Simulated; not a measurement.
# Ba2Al2Ge2H2, a composed functional: a self-consistent calculation at fixed positions

Program: an electronic-structure code (development build), plane waves with its own PAW datasets. The cell is a slab in vacuum. It was generated, and needn't be a real material.

## Input

Lengths are in Å, energies in eV and positions fractional. Keys for the starting density, mixing and convergence are left out.

```yaml
crystal:
  lattice:
    - [4.38144, 0.0, 0.0]
    - [2.25516, 6.531024, 0.0]
    - [0.0, 0.0, 21.58554385]
  atoms:
    - { symbol: Ba, position: [0.900106, 0.823371, 0.4171409] }
    - { symbol: Ba, position: [0.520622, 0.512135, 0.57411466] }
    - { symbol: Al, position: [0.565594, 0.434206, 0.39378206] }
    - { symbol: Al, position: [0.241554, 0.115737, 0.54029139] }
    - { symbol: Ge, position: [0.133921, 0.250539, 0.43547703] }
    - { symbol: Ge, position: [0.784617, 0.903703, 0.59074976] }
    - { symbol: H, position: [0.44115, 0.630172, 0.46203659] }
    - { symbol: H, position: [0.169453, 0.319994, 0.60621794] }
kpoints:
  mp_grid: { grid: [4, 3, 1], shift: [0.0, 0.5, 0.0] }
magnetization:
  spin_polarized: false
scf:
  occupations: { method: fermi_dirac }
  lower_state_search: "off"
hamiltonian:
  pseudopotentials: { kind: paw }
  xc:
    exchange: { pbe: { weight: 1.0, kappa: 1.069, mu: 0.1156 } }
    correlation: lda
efield:
  axis: 3
  dipole_correction: true
  amplitude: 0.226
basis:
  ecutwfc: 420
```

## Result

- Free energy: -21481.2401 eV per cell, -2685.1550 eV per atom (its zero depends on the PAW datasets)
- Energy extrapolated to zero smearing: -21481.1428 eV per cell
- Valence electrons: 56
- k-points at the start of the run: 7
- Spin: not polarised

Electrons near each atom are the smooth valence density's integral over a sphere (radii in Å: Ba 1.40, Al 1.40, Ge 1.40, H 0.66). The spheres may overlap, only waves up to 11 Å⁻¹ are summed, and the values aren't ionic charges.

| Atom | Electrons |
|---|---|
| Ba 1 | 7.37 |
| Ba 2 | 7.37 |
| Al 3 | 1.92 |
| Al 4 | 2.00 |
| Ge 5 | 12.97 |
| Ge 6 | 12.71 |
| H 7 | 0.66 |
| H 8 | 0.64 |

Long-wave Fourier components of the smooth valence density, as the integral over the cell of the density times exp(-iG·r), in electrons:

| h k l | d, Å | Re | Im |
|---|---|---|---|
| 0 0 1 | 21.585 | -48.4 | 0.80 |
| 0 0 2 | 10.793 | 29.0 | -1.10 |
| 0 0 3 | 7.195 | -5.27 | 0.28 |
| 0 1 0 | 6.531 | 4.81 | -0.69 |
| 0 1 1 | 6.251 | -9.40 | 3.69 |
| 0 1 -1 | 6.251 | 1.36 | -0.96 |
| 0 1 2 | 5.588 | 11.3 | -6.43 |
| 0 1 -2 | 5.588 | -7.70 | 0.48 |
| 0 0 4 | 5.396 | -14.8 | 2.03 |
| 0 1 3 | 4.836 | -10.2 | 7.50 |
| 0 1 -3 | 4.836 | 12.8 | 1.59 |
| 0 0 5 | 4.317 | 26.4 | -5.31 |
| 1 1 0 | 4.166 | -8.12 | 5.62 |
| 0 1 4 | 4.160 | 6.87 | -6.29 |

This state isn't known to be the ground state.
